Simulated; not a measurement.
# Y2O4Ni2, BLYP: a self-consistent calculation at fixed positions

Program: an electronic-structure code (development build), plane waves with its own PAW datasets. The cell is a known structure type with other elements put in, then strained and with its atoms displaced. It was generated, and needn't be a real material.

## Input

Lengths are in Å, energies in eV and positions fractional. Keys for the starting density, mixing and convergence are left out.

```yaml
crystal:
  lattice:
    - [1.763822, 3.009379, 0.037142]
    - [-1.718651, 2.983299, 0.042678]
    - [-0.017838, 0.148501, 11.303233]
  atoms:
    - { symbol: "Y", position: [0.005919, 0.993216, 0.997666] }
    - { symbol: "Y", position: [0.003459, 0.991233, 0.501436] }
    - { symbol: O, position: [0.34747, 0.333461, 0.090961] }
    - { symbol: O, position: [0.665965, 0.660378, 0.594206] }
    - { symbol: O, position: [0.333737, 0.33487, 0.406752] }
    - { symbol: O, position: [0.66425, 0.663251, 0.911225] }
    - { symbol: Ni, position: [0.344292, 0.336935, 0.251045] }
    - { symbol: Ni, position: [0.656341, 0.671774, 0.750311] }
kpoints:
  mp_grid: { grid: [6, 6, 2], shift: [0.0, 0.5, 0.5] }
magnetization:
  spin_polarized: false
scf:
  occupations: { method: fermi_dirac }
  lower_state_search: "off"
hamiltonian:
  pseudopotentials: { kind: paw }
  xc: blyp
basis:
  ecutwfc: 420
```

## Result

- Free energy: -21705.3676 eV per cell, -2713.1709 eV per atom (its zero depends on the PAW datasets)
- Energy extrapolated to zero smearing: -21705.1738 eV per cell
- Valence electrons: 82
- k-points at the start of the run: 36
- Spin: not polarised

Electrons near each atom are the smooth valence density's integral over a sphere (radii in Å: Y 1.40, O 0.95, Ni 1.38). The spheres may overlap, only waves up to 11 Å⁻¹ are summed, and the values aren't ionic charges.

| Atom | Electrons |
|---|---|
| Y 1 | 9.14 |
| Y 2 | 9.09 |
| O 3 | 5.79 |
| O 4 | 5.82 |
| O 5 | 5.82 |
| O 6 | 5.81 |
| Ni 7 | 18.07 |
| Ni 8 | 18.05 |

Long-wave Fourier components of the smooth valence density, as its integral over the cell times exp(-iG·r), in electrons:

| h k l | d, Å | Re | Im |
|---|---|---|---|
| 0 0 1 | 11.300 | 0.09 | 0.20 |
| 0 0 2 | 5.650 | -6.78 | 0.28 |
| 0 0 3 | 3.767 | 0.94 | 0.46 |
| 1 0 0 | 3.030 | -14.1 | -0.09 |
| 1 1 0 | 2.995 | -9.86 | 0.58 |
| 0 1 0 | 2.991 | -12.2 | 0.78 |
| 1 0 1 | 2.935 | -30.9 | 0.54 |
| 1 0 -1 | 2.920 | 30.1 | -0.11 |
| 1 1 1 | 2.914 | 32.7 | -0.76 |
| 0 1 1 | 2.903 | -31.4 | 0.76 |
| 0 1 -1 | 2.880 | 31.3 | -0.56 |
| 1 1 -1 | 2.877 | -32.0 | 0.47 |
| 0 0 4 | 2.825 | 24.9 | -0.12 |
| 1 0 2 | 2.682 | 20.3 | 0.02 |

This state isn't known to be the ground state.
